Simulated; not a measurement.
# Cl6Ga2, r2SCAN: a self-consistent calculation at fixed positions

Program: an electronic-structure code (development build), plane waves with its own PAW datasets. The cell is disordered. It was generated, and needn't be a real material.

## Input

Lengths are in Å, energies in eV and positions fractional. Keys for the starting density, mixing and convergence are left out.

```yaml
crystal:
  lattice:
    - [5.489729, 0.42608, -0.087232]
    - [-0.85799, 7.040599, 1.125398]
    - [-0.746831, 1.401111, 6.493073]
  atoms:
    - { symbol: Cl, position: [0.890183, 0.900275, 0.059752] }
    - { symbol: Cl, position: [0.707948, 0.817652, 0.648335] }
    - { symbol: Cl, position: [0.318502, 0.125349, 0.420911] }
    - { symbol: Cl, position: [0.493116, 0.217005, 0.973156] }
    - { symbol: Cl, position: [0.646354, 0.444359, 0.521969] }
    - { symbol: Cl, position: [0.906176, 0.406755, 0.170538] }
    - { symbol: Ga, position: [0.170245, 0.659407, 0.531215] }
    - { symbol: Ga, position: [0.375051, 0.67498, 0.036433] }
kpoints:
  mp_grid: { grid: [4, 3, 3], shift: [0.5, 0.0, 0.5] }
magnetization:
  spin_polarized: false
scf:
  occupations: { method: fermi_dirac }
  lower_state_search: "off"
hamiltonian:
  pseudopotentials: { kind: paw }
  xc: r2scan
basis:
  ecutwfc: 500
```

## Result

- Free energy: -14080.4604 eV per cell, -1760.0576 eV per atom (its zero depends on the PAW datasets)
- Energy extrapolated to zero smearing: -14080.2260 eV per cell
- Valence electrons: 68
- k-points at the start of the run: 18
- Spin: not polarised

Electrons near each atom are the smooth valence density's integral over a sphere (radii in Å: Cl 1.28, Ga 1.40). The spheres may overlap, only waves up to 11 Å⁻¹ are summed, and the values aren't ionic charges.

| Atom | Electrons |
|---|---|
| Cl 1 | 5.99 |
| Cl 2 | 5.99 |
| Cl 3 | 5.91 |
| Cl 4 | 5.92 |
| Cl 5 | 5.96 |
| Cl 6 | 5.95 |
| Ga 7 | 11.36 |
| Ga 8 | 11.35 |

Long-wave Fourier components of the smooth valence density, as the integral over the cell of the density times exp(-iG·r), in electrons:

| h k l | d, Å | Re | Im |
|---|---|---|---|
| 0 1 0 | 6.669 | -9.28 | 13.6 |
| 0 0 1 | 6.176 | -0.45 | -4.01 |
| 0 1 1 | 5.698 | -1.49 | 0.84 |
| 1 0 0 | 5.473 | -6.29 | -6.20 |
| 1 0 -1 | 4.318 | -2.98 | 6.77 |
| 1 -1 0 | 4.241 | -7.22 | -0.14 |
| 1 1 0 | 4.220 | 7.61 | 7.30 |
| 1 -1 -1 | 4.154 | 4.29 | 7.60 |
| 1 0 1 | 3.905 | -8.39 | -0.51 |
| 0 1 -1 | 3.875 | 8.47 | -2.29 |
| 1 1 1 | 3.768 | 0.15 | -3.19 |
| 0 2 1 | 3.528 | -4.63 | 0.18 |
| 0 2 0 | 3.334 | -9.95 | -8.94 |
| 0 1 2 | 3.305 | 6.93 | 16.7 |

This state isn't known to be the ground state.
